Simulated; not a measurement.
# OSm, a composed functional: a self-consistent calculation at fixed positions

Program: an electronic-structure code (development build), plane waves with its own PAW datasets. The cell matches entry 4124663 of the Crystallography Open Database, at 0.985 times its volume per atom.

## Input

Lengths are in Å, energies in eV and positions fractional. Keys for the starting density, mixing and convergence are left out.

```yaml
crystal:
  lattice:
    - [0.0, 2.503577, 2.503577]
    - [2.503577, 0.0, 2.503577]
    - [2.503577, 2.503577, 0.0]
  atoms:
    - { symbol: O, position: [0.5, 0.5, 0.5] }
    - { symbol: Sm, position: [0.0, 0.0, 0.0] }
kpoints:
  mp_grid: { grid: [4, 4, 4], shift: [0, 0, 0] }
magnetization:
  spin_polarized: false
scf:
  occupations: { method: fermi_dirac }
hamiltonian:
  pseudopotentials: { kind: paw }
  xc: { exchange: pbe, correlation: pbe, exx: { coeff: 0.205 } }
basis:
  ecutwfc: 420
```

## Result

The hybrid ran on the mesh above. Its free energy and density were then corrected to a 6×6×6 mesh, by adding the change that a PBE run showed between the two meshes.

- Free energy: -8809.8015 eV per cell, -4404.9008 eV per atom (its zero depends on the PAW datasets)
- Valence electrons: 22
- Spin: not polarised

Electrons near each atom are the smooth valence density's integral over a sphere (radii in Å: O 0.95, Sm 1.40). The spheres may overlap, only waves up to 11 Å⁻¹ are summed, and the values aren't ionic charges.

| Atom | Electrons |
|---|---|
| O 1 | 5.68 |
| Sm 2 | 13.88 |

Long-wave Fourier components of the smooth valence density, as its integral over the cell times exp(-iG·r), in electrons:

| h k l | d, Å | Re | Im |
|---|---|---|---|
| 0 0 1 | 2.891 | 4.04 | 0.00 |
| 0 1 0 | 2.891 | 4.04 | 0.00 |
| 1 0 0 | 2.891 | 4.05 | 0.00 |
| 1 1 1 | 2.891 | 4.05 | 0.00 |
| 0 1 1 | 2.504 | 11.2 | 0.00 |
| 1 0 1 | 2.504 | 11.2 | 0.00 |
| 1 1 0 | 2.504 | 11.2 | 0.00 |
| 0 1 -1 | 1.770 | 6.49 | 0.00 |
| 1 0 -1 | 1.770 | 6.52 | 0.00 |
| 1 1 2 | 1.770 | 6.53 | 0.00 |
| 1 2 1 | 1.770 | 6.51 | 0.00 |
| 1 -1 0 | 1.770 | 6.53 | 0.00 |
| 2 1 1 | 1.770 | 6.54 | 0.00 |
| 0 1 2 | 1.510 | 0.92 | 0.00 |

A later search on this cell and these settings reached a lower state, so the state above isn't the ground state.
